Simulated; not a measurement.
# Ni8Se8Sb8, r2SCAN: a self-consistent calculation at fixed positions

Program: an electronic-structure code (development build), plane waves with its own PAW datasets. The cell is a crystal's, with a point defect. It was generated, and needn't be a real material.

## Input

Lengths are in Å, energies in eV and positions fractional. Keys for the starting density, mixing and convergence are left out.

```yaml
crystal:
  lattice:
    - [11.970203, 0.02185, 0.041389]
    - [0.010925, 6.001521, -0.00132]
    - [0.020694, -0.00132, 6.006736]
  atoms:
    - { symbol: Ni, position: [0.49711, 0.002903, 0.97639] }
    - { symbol: Ni, position: [0.99042, 0.978833, 0.983841] }
    - { symbol: Ni, position: [0.257701, 0.999949, 0.496332] }
    - { symbol: Ni, position: [0.760247, 0.018278, 0.48915] }
    - { symbol: Ni, position: [0.238867, 0.516373, 0.016628] }
    - { symbol: Ni, position: [0.741667, 0.522545, 0.026033] }
    - { symbol: Ni, position: [0.009325, 0.4865, 0.520916] }
    - { symbol: Ni, position: [0.500498, 0.482298, 0.5094] }
    - { symbol: Se, position: [0.314514, 0.635286, 0.621235] }
    - { symbol: Sb, position: [0.814804, 0.625075, 0.637509] }
    - { symbol: Sb, position: [0.44011, 0.376449, 0.136829] }
    - { symbol: Sb, position: [0.941836, 0.37698, 0.138291] }
    - { symbol: Sb, position: [0.065801, 0.874801, 0.360544] }
    - { symbol: Sb, position: [0.56605, 0.88574, 0.372833] }
    - { symbol: Sb, position: [0.187592, 0.11989, 0.869051] }
    - { symbol: Sb, position: [0.689072, 0.136997, 0.862765] }
    - { symbol: Se, position: [0.188622, 0.389869, 0.377707] }
    - { symbol: Se, position: [0.685685, 0.397977, 0.380672] }
    - { symbol: Se, position: [0.066908, 0.616881, 0.869471] }
    - { symbol: Se, position: [0.563884, 0.611843, 0.867886] }
    - { symbol: Se, position: [0.433919, 0.124417, 0.604388] }
    - { symbol: Se, position: [0.942566, 0.13357, 0.624254] }
    - { symbol: Sb, position: [0.310024, 0.884427, 0.129011] }
    - { symbol: Se, position: [0.806519, 0.883504, 0.12224] }
kpoints:
  mp_grid: { grid: [2, 3, 3], shift: [0.5, 0.0, 0.5] }
magnetization:
  spin_polarized: false
scf:
  occupations: { method: fermi_dirac }
  lower_state_search: "off"
hamiltonian:
  pseudopotentials: { kind: paw }
  xc: r2scan
basis:
  ecutwfc: 500
```

## Result

- Free energy: -142585.3702 eV per cell, -5941.0571 eV per atom (its zero depends on the PAW datasets)
- Energy extrapolated to zero smearing: -142585.1830 eV per cell
- Valence electrons: 392
- k-points at the start of the run: 9
- Spin: not polarised

Electrons near each atom are the smooth valence density's integral over a sphere (radii in Å: Ni 1.38, Se 1.40, Sb 1.40). The spheres may overlap, only waves up to 11 Å⁻¹ are summed, and the values aren't ionic charges.

| Atom | Electrons |
|---|---|
| Ni 1 | 17.92 |
| Ni 2 | 17.91 |
| Ni 3 | 18.10 |
| Ni 4 | 17.92 |
| Ni 5 | 17.95 |
| Ni 6 | 17.98 |
| Ni 7 | 18.07 |
| Ni 8 | 17.98 |
| Se 9 | 15.05 |
| Sb 10 | 13.18 |
| Sb 11 | 13.21 |
| Sb 12 | 13.15 |
| Sb 13 | 13.18 |
| Sb 14 | 13.19 |
| Sb 15 | 13.31 |
| Sb 16 | 13.21 |
| Se 17 | 15.12 |
| Se 18 | 15.25 |
| Se 19 | 15.27 |
| Se 20 | 15.21 |
| Se 21 | 15.28 |
| Se 22 | 15.23 |
| Sb 23 | 13.46 |
| Se 24 | 15.27 |

Long-wave Fourier components of the smooth valence density, as the integral over the cell of the density times exp(-iG·r), in electrons:

| h k l | d, Å | Re | Im |
|---|---|---|---|
| 1 0 0 | 11.970 | 0.32 | -1.37 |
| 0 0 1 | 6.007 | -6.12 | 2.51 |
| 0 1 0 | 6.002 | -4.26 | 0.23 |
| 2 0 0 | 5.985 | -1.01 | -2.71 |
| 1 0 1 | 5.383 | 5.23 | 5.65 |
| 1 1 0 | 5.373 | 2.34 | 4.13 |
| 1 -1 0 | 5.357 | -1.61 | -1.02 |
| 1 0 -1 | 5.354 | 1.30 | 3.96 |
| 2 0 1 | 4.254 | -0.95 | 8.66 |
| 0 1 -1 | 4.247 | 1.58 | 13.8 |
| 2 1 0 | 4.246 | 1.16 | 11.7 |
| 0 1 1 | 4.245 | 0.64 | 17.6 |
| 2 -1 0 | 4.230 | -1.80 | 26.8 |
| 2 0 -1 | 4.225 | 1.46 | -21.5 |

This state isn't known to be the ground state. Spin polarisation was switched off, and a magnetic state may lie much lower.
